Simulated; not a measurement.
# DyTe, PBE: a self-consistent calculation at fixed positions

Program: an electronic-structure code (development build), plane waves with its own PAW datasets. The cell is a known structure type with other elements put in, then strained and with its atoms displaced. It was generated, and needn't be a real material.

## Input

Lengths are in Å, energies in eV and positions fractional. Keys for the starting density, mixing and convergence are left out.

```yaml
crystal:
  lattice:
    - [0.036586, 3.216695, 3.166339]
    - [3.108976, 0.086346, 3.116579]
    - [3.093741, 3.1517, 0.10158]
  atoms:
    - { symbol: Dy, position: [0.006331, 0.965312, 0.005237] }
    - { symbol: Te, position: [0.468036, 0.49434, 0.533785] }
kpoints:
  mp_grid: { grid: [5, 5, 5], shift: [0.0, 0.5, 0.5] }
magnetization:
  spin_polarized: false
scf:
  occupations: { method: fermi_dirac }
  lower_state_search: "off"
hamiltonian:
  pseudopotentials: { kind: paw }
  xc: pbe
basis:
  ecutwfc: 420
```

## Result

- Free energy: -17584.9286 eV per cell, -8792.4643 eV per atom (its zero depends on the PAW datasets)
- Energy extrapolated to zero smearing: -17584.5338 eV per cell
- Valence electrons: 36
- k-points at the start of the run: 63
- Spin: not polarised

Electrons near each atom are the smooth valence density's integral over a sphere (radii in Å: Dy 1.40, Te 1.40). The spheres may overlap, only waves up to 11 Å⁻¹ are summed, and the values aren't ionic charges.

| Atom | Electrons |
|---|---|
| Dy 1 | 17.92 |
| Te 2 | 14.30 |

Long-wave Fourier components of the smooth valence density, as its integral over the cell times exp(-iG·r), in electrons:

| h k l | d, Å | Re | Im |
|---|---|---|---|
| 1 1 1 | 3.671 | 3.18 | 1.82 |
| 1 0 0 | 3.613 | 3.54 | -2.76 |
| 0 1 0 | 3.538 | 3.01 | 2.68 |
| 0 0 1 | 3.514 | 3.57 | 1.81 |
| 1 0 1 | 3.138 | 22.9 | -1.06 |
| 1 1 0 | 3.088 | 22.1 | 4.56 |
| 0 1 1 | 3.083 | 22.2 | 0.68 |
| 2 1 1 | 2.256 | 16.7 | 2.61 |
| 1 1 2 | 2.206 | 16.4 | -0.17 |
| 1 2 1 | 2.200 | 15.8 | 3.86 |
| 1 -1 0 | 2.192 | 16.0 | -1.37 |
| 1 0 -1 | 2.164 | 15.6 | 2.58 |
| 0 1 -1 | 2.150 | 15.6 | 3.97 |
| 2 1 2 | 1.919 | 2.70 | 0.55 |

This state isn't known to be the ground state.
